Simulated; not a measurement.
# Lu2Si2O7, r2SCAN: a self-consistent calculation at fixed positions

Program: an electronic-structure code (development build), plane waves with its own PAW datasets. The cell is strained, with displaced atoms. It was generated, and needn't be a real material. It carries a charge of -1 e.

## Input

Lengths are in Å, energies in eV and positions fractional. Keys for the starting density, mixing and convergence are left out.

```yaml
crystal:
  lattice:
    - [3.385508, 4.344537, -0.057713]
    - [3.519704, -4.447246, 0.02453]
    - [1.022074, 0.028034, -4.714472]
  atoms:
    - { symbol: Lu, position: [0.311651, 0.684764, 0.992439] }
    - { symbol: Lu, position: [0.71396, 0.330088, 0.982064] }
    - { symbol: Si, position: [0.249011, 0.220461, 0.605591] }
    - { symbol: Si, position: [0.775443, 0.745138, 0.387138] }
    - { symbol: O, position: [0.014562, 0.007805, 0.524132] }
    - { symbol: O, position: [0.378653, 0.35059, 0.295793] }
    - { symbol: O, position: [0.630624, 0.60953, 0.693283] }
    - { symbol: O, position: [0.374062, 0.079073, 0.782369] }
    - { symbol: O, position: [0.902255, 0.606312, 0.218965] }
    - { symbol: O, position: [0.605719, 0.931852, 0.23182] }
    - { symbol: O, position: [0.130673, 0.396154, 0.788655] }
kpoints:
  mp_grid: { grid: [4, 4, 4], shift: [0.5, 0.0, 0.5] }
magnetization:
  spin_polarized: false
scf:
  occupations: { method: fermi_dirac }
  lower_state_search: "off"
hamiltonian:
  pseudopotentials: { kind: paw }
  xc: r2scan
total_charge: -1
basis:
  ecutwfc: 500
```

## Result

- Free energy: -34749.0049 eV per cell, -3159.0004 eV per atom (its zero depends on the PAW datasets)
- Energy extrapolated to zero smearing: -34748.9604 eV per cell
- Valence electrons: 101
- k-points at the start of the run: 32
- Spin: not polarised

Electrons near each atom are the smooth valence density's integral over a sphere (radii in Å: Lu 1.40, Si 1.40, O 0.95). The spheres may overlap, only waves up to 11 Å⁻¹ are summed, and the values aren't ionic charges.

| Atom | Electrons |
|---|---|
| Lu 1 | 23.07 |
| Lu 2 | 23.08 |
| Si 3 | 8.48 |
| Si 4 | 7.24 |
| O 5 | 5.83 |
| O 6 | 5.95 |
| O 7 | 5.98 |
| O 8 | 6.04 |
| O 9 | 6.09 |
| O 10 | 5.79 |
| O 11 | 5.97 |

Long-wave Fourier components of the smooth valence density, as the integral over the cell of the density times exp(-iG·r), in electrons:

| h k l | d, Å | Re | Im |
|---|---|---|---|
| 0 1 0 | 5.436 | -19.4 | -0.65 |
| 1 0 0 | 5.263 | -14.8 | -0.75 |
| 0 0 1 | 4.709 | 33.4 | 3.85 |
| 1 -1 0 | 4.394 | -15.5 | -1.76 |
| 0 1 1 | 3.887 | -13.7 | -0.59 |
| 1 0 1 | 3.874 | -7.05 | 0.28 |
| 1 1 0 | 3.369 | 18.9 | -4.60 |
| 0 1 -1 | 3.302 | -24.9 | 2.15 |
| 1 -1 1 | 3.243 | -35.8 | 2.01 |
| 1 0 -1 | 3.231 | -19.2 | 0.43 |
| 1 -1 -1 | 3.183 | -35.8 | 1.46 |
| 1 1 1 | 3.074 | 39.1 | 1.24 |
| 1 -2 0 | 2.720 | 26.2 | 2.42 |
| 0 2 0 | 2.718 | -9.93 | 0.49 |

This state isn't known to be the ground state.
